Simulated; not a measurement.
# Ni2Si2Sm, PBE: a self-consistent calculation at fixed positions

Program: an electronic-structure code (development build), plane waves with its own PAW datasets. The cell is a known structure type with other elements put in, then strained and with its atoms displaced. It was generated, and needn't be a real material.

## Input

Lengths are in Å, energies in eV and positions fractional. Keys for the starting density, mixing and convergence are left out.

```yaml
crystal:
  lattice:
    - [-0.041121, 3.914604, 0.012004]
    - [3.86205, -0.041121, -0.025561]
    - [1.941538, 1.922149, -4.707177]
  atoms:
    - { symbol: Ni, position: [0.750291, 0.252774, 0.492002] }
    - { symbol: Ni, position: [0.243973, 0.758427, 0.504393] }
    - { symbol: Si, position: [0.393032, 0.363942, 0.246097] }
    - { symbol: Si, position: [0.627545, 0.63442, 0.752745] }
    - { symbol: Sm, position: [0.02033, 0.989452, 0.990899] }
kpoints:
  mp_grid: { grid: [5, 5, 4], shift: [0.0, 0.5, 0.5] }
magnetization:
  spin_polarized: false
scf:
  occupations: { method: fermi_dirac }
  lower_state_search: "off"
hamiltonian:
  pseudopotentials: { kind: paw }
  xc: pbe
basis:
  ecutwfc: 420
```

## Result

- Free energy: -21194.8869 eV per cell, -4238.9774 eV per atom (its zero depends on the PAW datasets)
- Energy extrapolated to zero smearing: -21194.4961 eV per cell
- Valence electrons: 60
- k-points at the start of the run: 50
- Spin: not polarised

Electrons near each atom are the smooth valence density's integral over a sphere (radii in Å: Ni 1.38, Si 1.40, Sm 1.40). The spheres may overlap, only waves up to 11 Å⁻¹ are summed, and the values aren't ionic charges.

| Atom | Electrons |
|---|---|
| Ni 1 | 18.18 |
| Ni 2 | 18.18 |
| Si 3 | 3.96 |
| Si 4 | 3.93 |
| Sm 5 | 13.85 |

Long-wave Fourier components of the smooth valence density, as its integral over the cell times exp(-iG·r), in electrons:

| h k l | d, Å | Re | Im |
|---|---|---|---|
| 0 0 1 | 4.700 | -19.6 | 0.33 |
| 1 0 0 | 3.621 | 8.19 | -1.13 |
| 1 0 1 | 3.606 | 8.40 | -0.56 |
| 0 1 1 | 3.588 | 5.81 | 1.28 |
| 0 1 0 | 3.555 | 8.40 | 0.65 |
| 1 -1 0 | 2.778 | -16.7 | -3.07 |
| 1 1 1 | 2.720 | -16.6 | 0.02 |
| 1 0 -1 | 2.453 | 5.96 | -1.32 |
| 0 1 2 | 2.449 | 9.68 | 1.21 |
| 1 0 2 | 2.439 | 6.08 | -0.20 |
| 0 1 -1 | 2.417 | 7.90 | 0.05 |
| 1 -1 -1 | 2.406 | 30.5 | -0.64 |
| 1 -1 1 | 2.377 | 30.2 | 0.67 |
| 1 1 2 | 2.360 | 30.2 | 0.47 |

This state isn't known to be the ground state.
